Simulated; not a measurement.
# Os4Lu2, r2SCAN: a self-consistent calculation at fixed positions

Program: an electronic-structure code (development build), plane waves with its own PAW datasets. The cell is a known structure type with other elements put in, then strained and with its atoms displaced. It was generated, and needn't be a real material.

## Input

Lengths are in Å, energies in eV and positions fractional. Keys for the starting density, mixing and convergence are left out.

```yaml
crystal:
  lattice:
    - [-0.010147, 3.896591, 3.739397]
    - [3.883692, -0.087493, 3.816743]
    - [3.66564, 3.755884, 0.13056]
  atoms:
    - { symbol: Os, position: [0.695075, 0.649791, 0.535384] }
    - { symbol: Os, position: [0.137344, 0.646325, 0.624257] }
    - { symbol: Os, position: [0.621701, 0.624244, 0.155361] }
    - { symbol: Os, position: [0.634846, 0.107427, 0.625876] }
    - { symbol: Lu, position: [0.987773, 0.007444, 0.021769] }
    - { symbol: Lu, position: [0.235606, 0.272897, 0.215447] }
kpoints:
  mp_grid: { grid: [4, 4, 4], shift: [0.5, 0.5, 0.0] }
magnetization:
  spin_polarized: false
scf:
  occupations: { method: fermi_dirac }
  lower_state_search: "off"
hamiltonian:
  pseudopotentials: { kind: paw }
  xc: r2scan
basis:
  ecutwfc: 500
```

## Result

- Free energy: -75078.5555 eV per cell, -12513.0926 eV per atom (its zero depends on the PAW datasets)
- Energy extrapolated to zero smearing: -75078.4665 eV per cell
- Valence electrons: 114
- k-points at the start of the run: 32
- Spin: not polarised

Electrons near each atom are the smooth valence density's integral over a sphere (radii in Å: Os 1.40, Lu 1.40). The spheres may overlap, only waves up to 11 Å⁻¹ are summed, and the values aren't ionic charges.

| Atom | Electrons |
|---|---|
| Os 1 | 15.22 |
| Os 2 | 15.03 |
| Os 3 | 15.21 |
| Os 4 | 14.97 |
| Lu 5 | 23.07 |
| Lu 6 | 22.99 |

Long-wave Fourier components of the smooth valence density, as the integral over the cell of the density times exp(-iG·r), in electrons:

| h k l | d, Å | Re | Im |
|---|---|---|---|
| 0 1 0 | 4.517 | 3.89 | -0.76 |
| 1 0 0 | 4.391 | 9.36 | 0.87 |
| 1 1 1 | 4.386 | -2.33 | 3.73 |
| 0 0 1 | 4.183 | 2.62 | -12.9 |
| 1 0 1 | 3.864 | 4.27 | -7.25 |
| 0 1 1 | 3.770 | 3.59 | -4.22 |
| 1 1 0 | 3.708 | -4.13 | 3.31 |
| 1 -1 0 | 2.784 | 31.9 | 4.64 |
| 1 2 1 | 2.721 | 31.7 | -5.90 |
| 2 1 1 | 2.698 | 32.7 | 8.27 |
| 0 1 -1 | 2.654 | 28.8 | -13.0 |
| 1 1 2 | 2.621 | 31.2 | -0.43 |
| 1 0 -1 | 2.573 | 27.1 | -6.49 |
| 1 -1 1 | 2.357 | 27.7 | -25.6 |

This state isn't known to be the ground state.
